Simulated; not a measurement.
# Ga2YRu3, r2SCAN: a self-consistent calculation at fixed positions

Program: an electronic-structure code (development build), plane waves with its own PAW datasets. The cell is a known structure type with other elements put in, then strained and with its atoms displaced. It was generated, and needn't be a real material.

## Input

Lengths are in Å, energies in eV and positions fractional. Keys for the starting density, mixing and convergence are left out.

```yaml
crystal:
  lattice:
    - [2.976928, 5.120462, -0.00541]
    - [2.983392, -5.124199, 0.010996]
    - [0.019362, 0.005396, -3.392827]
  atoms:
    - { symbol: Ga, position: [0.326905, 0.651697, 0.985177] }
    - { symbol: Ga, position: [0.680598, 0.335675, 0.992028] }
    - { symbol: "Y", position: [0.00331, 0.01007, 0.003543] }
    - { symbol: Ru, position: [0.509451, 0.016596, 0.509034] }
    - { symbol: Ru, position: [0.00827, 0.502807, 0.47015] }
    - { symbol: Ru, position: [0.490948, 0.486371, 0.467345] }
kpoints:
  mp_grid: { grid: [4, 4, 5], shift: [0.5, 0.0, 0.5] }
magnetization:
  spin_polarized: false
scf:
  occupations: { method: cold, width: 0.2157 }
  lower_state_search: "off"
hamiltonian:
  pseudopotentials: { kind: paw }
  xc: r2scan
basis:
  ecutwfc: 500
```

## Result

- Free energy: -29113.0715 eV per cell, -4852.1786 eV per atom (its zero depends on the PAW datasets)
- Energy extrapolated to zero smearing: -29113.0746 eV per cell
- Valence electrons: 85
- k-points at the start of the run: 40
- Spin: not polarised

Electrons near each atom are the smooth valence density's integral over a sphere (radii in Å: Ga 1.40, Y 1.40, Ru 1.40). The spheres may overlap, only waves up to 11 Å⁻¹ are summed, and the values aren't ionic charges.

| Atom | Electrons |
|---|---|
| Ga 1 | 12.87 |
| Ga 2 | 12.97 |
| Y 3 | 8.68 |
| Ru 4 | 15.25 |
| Ru 5 | 15.35 |
| Ru 6 | 15.30 |

Long-wave Fourier components of the smooth valence density, as its integral over the cell times exp(-iG·r), in electrons:

| h k l | d, Å | Re | Im |
|---|---|---|---|
| 0 1 0 | 5.155 | -17.6 | -3.32 |
| 1 0 0 | 5.149 | -15.2 | -0.59 |
| 1 -1 0 | 5.122 | -16.7 | 0.55 |
| 0 0 1 | 3.393 | -6.54 | -2.35 |
| 1 1 0 | 2.980 | 13.4 | 3.49 |
| 1 -2 0 | 2.965 | 13.5 | -1.84 |
| 2 -1 0 | 2.961 | 13.4 | -1.03 |
| 1 0 1 | 2.841 | 6.23 | -0.52 |
| 0 1 1 | 2.837 | 3.69 | 4.18 |
| 1 -1 1 | 2.833 | 4.72 | -0.32 |
| 0 1 -1 | 2.831 | 4.41 | -2.45 |
| 1 0 -1 | 2.826 | 5.98 | 1.60 |
| 1 -1 -1 | 2.825 | 5.36 | 2.52 |
| 0 2 0 | 2.577 | 21.9 | -1.72 |

This state isn't known to be the ground state.
